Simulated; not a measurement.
# HgTb, r2SCAN: a self-consistent calculation at fixed positions

Program: an electronic-structure code (development build), plane waves with its own PAW datasets. The cell matches entry 1537653 of the Crystallography Open Database, at 0.961 times its volume per atom.

## Input

Lengths are in Å, energies in eV and positions fractional. Keys for the starting density, mixing and convergence are left out.

```yaml
crystal:
  lattice:
    - [3.63007885, 0.0, 0.0]
    - [0.0, 3.63007885, 0.0]
    - [0.0, 0.0, 3.63007885]
  atoms:
    - { symbol: Hg, position: [0.0, 0.0, 0.0] }
    - { symbol: Tb, position: [0.5, 0.5, 0.5] }
kpoints:
  mp_grid: { grid: [5, 5, 5], shift: [0.5, 0.5, 0.5] }
magnetization:
  spin_polarized: false
scf:
  occupations: { method: fermi_dirac }
  lower_state_search: standard
hamiltonian:
  pseudopotentials: { kind: paw }
  xc: r2scan
basis:
  ecutwfc: 500
```

## Result

- Free energy: -23780.3753 eV per cell, -11890.1877 eV per atom (its zero depends on the PAW datasets)
- Energy extrapolated to zero smearing: -23780.3073 eV per cell
- Valence electrons: 39
- k-points at the start of the run: 63 (the crystal's symmetry wasn't imposed)
- Spin: not polarised

Electrons near each atom are the smooth valence density's integral over a sphere (radii in Å: Hg 1.40, Tb 1.40). The spheres may overlap, only waves up to 11 Å⁻¹ are summed, and the values aren't ionic charges.

| Atom | Electrons |
|---|---|
| Hg 1 | 18.79 |
| Tb 2 | 16.82 |

Long-wave Fourier components of the smooth valence density, as its integral over the cell times exp(-iG·r), in electrons:

| h k l | d, Å | Re | Im |
|---|---|---|---|
| 0 0 1 | 3.630 | 1.22 | 0.00 |
| 0 1 0 | 3.630 | 1.22 | 0.00 |
| 1 0 0 | 3.630 | 1.22 | 0.00 |
| 0 1 1 | 2.567 | 20.9 | 0.00 |
| 0 1 -1 | 2.567 | 20.9 | 0.00 |
| 1 0 1 | 2.567 | 20.9 | 0.00 |
| 1 0 -1 | 2.567 | 20.9 | 0.00 |
| 1 1 0 | 2.567 | 20.9 | 0.00 |
| 1 -1 0 | 2.567 | 20.9 | 0.00 |
| 1 1 1 | 2.096 | -0.05 | 0.00 |
| 1 1 -1 | 2.096 | -0.05 | 0.00 |
| 1 -1 1 | 2.096 | -0.05 | 0.00 |
| 1 -1 -1 | 2.096 | -0.05 | 0.00 |
| 0 0 2 | 1.815 | 13.2 | 0.00 |

This state isn't known to be the ground state.
